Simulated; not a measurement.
# Sm2Ga8Ni2, r2SCAN: a self-consistent calculation at fixed positions

Program: an electronic-structure code (development build), plane waves with its own PAW datasets. The cell is a known structure type with other elements put in, at an estimated volume. It was generated, and needn't be a real material.

## Input

Lengths are in Å, energies in eV and positions fractional. Keys for the starting density, mixing and convergence are left out.

```yaml
crystal:
  lattice:
    - [4.081039, 0.0, 0.0]
    - [2.040519, -7.721579, 0.0]
    - [0.0, 0.0, -6.38742]
  atoms:
    - { symbol: Sm, position: [0.88343, 0.23314, 0.75] }
    - { symbol: Sm, position: [0.11657, 0.76686, 0.25] }
    - { symbol: Ga, position: [0.31164, 0.37672, 0.05124] }
    - { symbol: Ga, position: [0.68836, 0.62328, 0.55124] }
    - { symbol: Ga, position: [0.68836, 0.62328, 0.94876] }
    - { symbol: Ga, position: [0.31164, 0.37672, 0.44876] }
    - { symbol: Ga, position: [0.07626, 0.84748, 0.75] }
    - { symbol: Ga, position: [0.92374, 0.15252, 0.25] }
    - { symbol: Ni, position: [0.22416, 0.55168, 0.75] }
    - { symbol: Ni, position: [0.77584, 0.44832, 0.25] }
    - { symbol: Ga, position: [0.5, 0.0, 0.0] }
    - { symbol: Ga, position: [0.5, 0.0, 0.5] }
kpoints:
  mp_grid: { grid: [5, 3, 3], shift: [0.5, 0.0, 0.5] }
magnetization:
  spin_polarized: false
scf:
  occupations: { method: fermi_dirac, width: 0.0727 }
  lower_state_search: standard
hamiltonian:
  pseudopotentials: { kind: paw }
  xc: r2scan
basis:
  ecutwfc: 500
```

## Result

- Free energy: -58525.7286 eV per cell, -4877.1441 eV per atom (its zero depends on the PAW datasets)
- Energy extrapolated to zero smearing: -58525.6420 eV per cell
- Valence electrons: 172
- k-points at the start of the run: 23 (the crystal's symmetry wasn't imposed)
- Spin: not polarised

Electrons near each atom are the smooth valence density's integral over a sphere (radii in Å: Sm 1.40, Ga 1.40, Ni 1.38). The spheres may overlap, only waves up to 11 Å⁻¹ are summed, and the values aren't ionic charges.

| Atom | Electrons |
|---|---|
| Sm 1 | 13.83 |
| Sm 2 | 13.83 |
| Ga 3 | 12.30 |
| Ga 4 | 12.30 |
| Ga 5 | 12.30 |
| Ga 6 | 12.30 |
| Ga 7 | 12.09 |
| Ga 8 | 12.09 |
| Ni 9 | 18.10 |
| Ni 10 | 18.10 |
| Ga 11 | 11.93 |
| Ga 12 | 11.93 |

Long-wave Fourier components of the smooth valence density, as its integral over the cell times exp(-iG·r), in electrons:

| h k l | d, Å | Re | Im |
|---|---|---|---|
| 0 1 0 | 7.722 | -26.0 | 0.00 |
| 0 1 1 | 4.922 | -13.8 | 0.00 |
| 0 1 -1 | 4.922 | 13.8 | 0.00 |
| 1 0 0 | 3.946 | 3.06 | 0.00 |
| 1 1 0 | 3.946 | 3.06 | 0.00 |
| 0 2 0 | 3.861 | 17.7 | 0.00 |
| 1 0 1 | 3.357 | 13.3 | 0.00 |
| 1 0 -1 | 3.357 | -13.3 | 0.00 |
| 1 1 1 | 3.357 | -13.3 | 0.00 |
| 1 1 -1 | 3.357 | 13.3 | 0.00 |
| 0 2 1 | 3.304 | 15.4 | 0.00 |
| 0 2 -1 | 3.304 | -15.4 | 0.00 |
| 1 -1 0 | 3.198 | -5.59 | 0.00 |
| 1 2 0 | 3.198 | -5.59 | 0.00 |

This state isn't known to be the ground state.
